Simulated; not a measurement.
# PdLi2Sn2, r2SCAN: a self-consistent calculation at fixed positions

Program: an electronic-structure code (development build), plane waves with its own PAW datasets. The cell is a known structure type with other elements put in, at an estimated volume. It was generated, and needn't be a real material.

## Input

Lengths are in Å, energies in eV and positions fractional. Keys for the starting density, mixing and convergence are left out.

```yaml
crystal:
  lattice:
    - [0.0, 3.5015935, 0.0]
    - [4.40200334, 0.0, 0.0]
    - [2.20100117, 1.75079675, -5.50485719]
  atoms:
    - { symbol: Pd, position: [0.0, 0.0, 0.0] }
    - { symbol: Li, position: [0.265, 0.265, 0.47] }
    - { symbol: Li, position: [0.735, 0.735, 0.53] }
    - { symbol: Sn, position: [0.643, 0.143, 0.714] }
    - { symbol: Sn, position: [0.357, 0.857, 0.286] }
kpoints:
  mp_grid: { grid: [5, 5, 3], shift: [0.0, 0.0, 0.0] }
magnetization:
  spin_polarized: false
scf:
  occupations: { method: fermi_dirac }
  lower_state_search: "off"
hamiltonian:
  pseudopotentials: { kind: paw }
  xc: r2scan
basis:
  ecutwfc: 500
```

## Result

- Free energy: -19468.9324 eV per cell, -3893.7865 eV per atom (its zero depends on the PAW datasets)
- Energy extrapolated to zero smearing: -19468.8927 eV per cell
- Valence electrons: 52
- k-points at the start of the run: 38
- Spin: not polarised

Electrons near each atom are the smooth valence density's integral over a sphere (radii in Å: Pd 1.40, Li 1.40, Sn 1.40). The spheres may overlap, only waves up to 11 Å⁻¹ are summed, and the values aren't ionic charges.

| Atom | Electrons |
|---|---|
| Pd 1 | 17.98 |
| Li 2 | 3.78 |
| Li 3 | 3.78 |
| Sn 4 | 12.82 |
| Sn 5 | 12.82 |

Long-wave Fourier components of the smooth valence density, as its integral over the cell times exp(-iG·r), in electrons:

| h k l | d, Å | Re | Im |
|---|---|---|---|
| 0 0 1 | 5.505 | 5.53 | 0.00 |
| 0 1 0 | 4.087 | 26.3 | 0.00 |
| 0 1 1 | 4.087 | 26.3 | 0.00 |
| 1 0 0 | 3.337 | 1.32 | 0.00 |
| 1 0 1 | 3.337 | 1.32 | 0.00 |
| 0 1 2 | 2.819 | -1.96 | 0.00 |
| 0 1 -1 | 2.819 | -1.96 | 0.00 |
| 0 0 2 | 2.752 | 0.83 | 0.00 |
| 1 1 1 | 2.740 | -0.70 | 0.00 |
| 1 -1 0 | 2.740 | -0.68 | 0.00 |
| 1 0 2 | 2.533 | 23.3 | 0.00 |
| 1 0 -1 | 2.533 | 23.3 | 0.00 |
| 1 1 0 | 2.453 | 9.43 | 0.00 |
| 1 1 2 | 2.453 | 9.43 | 0.00 |

This state isn't known to be the ground state.
